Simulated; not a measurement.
# Br6Cd2, r2SCAN: a self-consistent calculation at fixed positions

Program: an electronic-structure code (development build), plane waves with its own PAW datasets. The cell is a known structure type with other elements put in, at an estimated volume. It was generated, and needn't be a real material.

## Input

Lengths are in Å, energies in eV and positions fractional. Keys for the starting density, mixing and convergence are left out.

```yaml
crystal:
  lattice:
    - [6.523065, 0.0, 0.0]
    - [3.261533, -5.684386, 0.0]
    - [2.104662, 0.0, -6.217941]
  atoms:
    - { symbol: Br, position: [0.419, 0.656, 0.228] }
    - { symbol: Br, position: [0.925, 0.656, 0.772] }
    - { symbol: Br, position: [0.581, 0.344, 0.772] }
    - { symbol: Br, position: [0.075, 0.344, 0.228] }
    - { symbol: Cd, position: [0.167, 0.666, 0.0] }
    - { symbol: Cd, position: [0.833, 0.334, 0.0] }
    - { symbol: Br, position: [0.233, 0.0, 0.774] }
    - { symbol: Br, position: [0.767, 0.0, 0.226] }
kpoints:
  mp_grid: { grid: [4, 3, 3], shift: [0.5, 0.0, 0.0] }
magnetization:
  spin_polarized: false
scf:
  occupations: { method: cold, width: 0.0381 }
  lower_state_search: "off"
hamiltonian:
  pseudopotentials: { kind: paw }
  xc: r2scan
basis:
  ecutwfc: 500
```

## Result

- Free energy: -33296.6680 eV per cell, -4162.0835 eV per atom (its zero depends on the PAW datasets)
- Energy extrapolated to zero smearing: -33296.6672 eV per cell
- Valence electrons: 82
- k-points at the start of the run: 18
- Spin: not polarised

Electrons near each atom are the smooth valence density's integral over a sphere (radii in Å: Br 1.40, Cd 1.40). The spheres may overlap, only waves up to 11 Å⁻¹ are summed, and the values aren't ionic charges.

| Atom | Electrons |
|---|---|
| Br 1 | 6.10 |
| Br 2 | 6.10 |
| Br 3 | 6.10 |
| Br 4 | 6.10 |
| Cd 5 | 18.92 |
| Cd 6 | 18.92 |
| Br 7 | 6.09 |
| Br 8 | 6.09 |

Long-wave Fourier components of the smooth valence density, as its integral over the cell times exp(-iG·r), in electrons:

| h k l | d, Å | Re | Im |
|---|---|---|---|
| 0 0 1 | 6.218 | 40.5 | 0.00 |
| 0 1 0 | 5.684 | -18.8 | 0.00 |
| 1 0 0 | 5.429 | 18.5 | 0.00 |
| 1 1 0 | 5.429 | 18.5 | 0.00 |
| 1 0 1 | 4.816 | 17.3 | 0.00 |
| 1 1 1 | 4.816 | 17.3 | 0.00 |
| 0 1 1 | 4.195 | -16.0 | 0.00 |
| 0 1 -1 | 4.195 | -16.0 | 0.00 |
| 1 0 -1 | 3.616 | 14.5 | 0.00 |
| 1 1 -1 | 3.616 | 14.5 | 0.00 |
| 1 2 0 | 3.230 | -27.6 | 0.00 |
| 1 -1 0 | 3.230 | -27.6 | 0.00 |
| 2 1 1 | 3.207 | 26.1 | 0.00 |
| 0 0 2 | 3.109 | 10.2 | 0.00 |

This state isn't known to be the ground state.
